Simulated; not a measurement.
# RuMn3N, r2SCAN: a self-consistent calculation at fixed positions

Program: an electronic-structure code (development build), plane waves with its own PAW datasets. The cell is a known structure type with other elements put in, at an estimated volume. It was generated, and needn't be a real material.

## Input

Lengths are in Å, energies in eV and positions fractional. Keys for the starting density, mixing and convergence are left out.

```yaml
crystal:
  lattice:
    - [3.875, 0.0, 0.0]
    - [0.0, 3.875, 0.0]
    - [0.0, 0.0, 3.875]
  atoms:
    - { symbol: Ru, position: [0.0, 0.0, 0.0] }
    - { symbol: Mn, position: [0.0, 0.5, 0.5] }
    - { symbol: Mn, position: [0.5, 0.0, 0.5] }
    - { symbol: Mn, position: [0.5, 0.5, 0.0] }
    - { symbol: "N", position: [0.5, 0.5, 0.5] }
kpoints:
  mp_grid: { grid: [5, 5, 5], shift: [0.0, 0.0, 0.0] }
magnetization:
  spin_polarized: false
scf:
  occupations: { method: fermi_dirac }
  lower_state_search: "off"
hamiltonian:
  pseudopotentials: { kind: paw }
  xc: r2scan
basis:
  ecutwfc: 500
```

## Result

- Free energy: -17985.8883 eV per cell, -3597.1777 eV per atom (its zero depends on the PAW datasets)
- Energy extrapolated to zero smearing: -17985.7615 eV per cell
- Valence electrons: 66
- k-points at the start of the run: 10
- Spin: not polarised

Electrons near each atom are the smooth valence density's integral over a sphere (radii in Å: Ru 1.40, Mn 1.40, N 1.02). The spheres may overlap, only waves up to 11 Å⁻¹ are summed, and the values aren't ionic charges.

| Atom | Electrons |
|---|---|
| Ru 1 | 15.05 |
| Mn 2 | 15.08 |
| Mn 3 | 15.08 |
| Mn 4 | 15.08 |
| N 5 | 5.22 |

Long-wave Fourier components of the smooth valence density, as its integral over the cell times exp(-iG·r), in electrons:

| h k l | d, Å | Re | Im |
|---|---|---|---|
| 0 0 1 | 3.875 | -4.02 | 0.00 |
| 0 1 0 | 3.875 | -4.02 | 0.00 |
| 1 0 0 | 3.875 | -4.02 | 0.00 |
| 0 1 1 | 2.740 | 2.04 | 0.00 |
| 0 1 -1 | 2.740 | 2.04 | 0.00 |
| 1 0 1 | 2.740 | 2.04 | 0.00 |
| 1 0 -1 | 2.740 | 2.04 | 0.00 |
| 1 1 0 | 2.740 | 2.04 | 0.00 |
| 1 -1 0 | 2.740 | 2.04 | 0.00 |
| 1 1 1 | 2.237 | 29.2 | 0.00 |
| 1 1 -1 | 2.237 | 29.2 | 0.00 |
| 1 -1 1 | 2.237 | 29.2 | 0.00 |
| 1 -1 -1 | 2.237 | 29.2 | 0.00 |
| 0 0 2 | 1.938 | 29.0 | 0.00 |

This state isn't known to be the ground state.
